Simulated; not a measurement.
# C2H2, a composed functional: a self-consistent calculation at fixed positions

Program: an electronic-structure code (development build), plane waves with its own PAW datasets. The system is an isolated atom, molecule or cluster in a periodic box.

## Input

Lengths are in Å, energies in eV and positions fractional. Keys for the starting density, mixing and convergence are left out.

```yaml
crystal:
  lattice:
    - [11.374197, 0.0, 0.0]
    - [0.0, 9.932296, 0.0]
    - [0.0, 0.0, 12.521658]
  atoms:
    - { symbol: C, position: [0.473529066, 0.496506837, 0.535929833] }
    - { symbol: C, position: [0.528057177, 0.499560566, 0.457251546] }
    - { symbol: H, position: [0.425740503, 0.487546516, 0.613273547] }
    - { symbol: H, position: [0.574259497, 0.512453484, 0.386726453] }
kpoints:
  mp_grid: { grid: [1, 1, 1], shift: [0, 0, 0] }
magnetization:
  spin_polarized: false
scf:
  occupations: { method: fixed }
hamiltonian:
  pseudopotentials: { kind: paw }
  xc: { preset: r2scan0, exx: 0.102 }
basis:
  ecutwfc: 500
```

## Result

- Free energy: -532.5483 eV per cell, -133.1371 eV per atom (its zero depends on the PAW datasets)
- Valence electrons: 10
- k-points at the start of the run: 1
- Spin: not polarised

Electrons near each atom are the smooth valence density's integral over a sphere (radii in Å: C 1.06, H 0.66). The spheres may overlap, only waves up to 11 Å⁻¹ are summed, and the values aren't ionic charges.

| Atom | Electrons |
|---|---|
| C 1 | 4.57 |
| C 2 | 4.66 |
| H 3 | 0.80 |
| H 4 | 0.90 |

Long-wave Fourier components of the smooth valence density, as its integral over the cell times exp(-iG·r), in electrons:

| h k l | d, Å | Re | Im |
|---|---|---|---|
| 0 0 1 | 12.522 | -9.06 | -0.17 |
| 1 0 0 | 11.374 | -9.32 | 0.04 |
| 0 1 0 | 9.932 | -9.46 | -0.10 |
| 1 0 1 | 8.419 | 9.21 | 0.13 |
| 1 0 -1 | 8.419 | 7.74 | -0.19 |
| 0 1 1 | 7.782 | 8.66 | 0.25 |
| 0 1 -1 | 7.782 | 8.49 | -0.07 |
| 1 1 0 | 7.481 | 8.77 | 0.05 |
| 1 -1 0 | 7.481 | 8.88 | -0.13 |
| 1 1 1 | 6.422 | -8.75 | -0.21 |
| 1 1 -1 | 6.422 | -7.19 | 0.10 |
| 1 -1 1 | 6.422 | -8.70 | -0.03 |
| 1 -1 -1 | 6.422 | -7.44 | 0.27 |
| 0 0 2 | 6.261 | 6.70 | 0.28 |

This state isn't known to be the ground state.
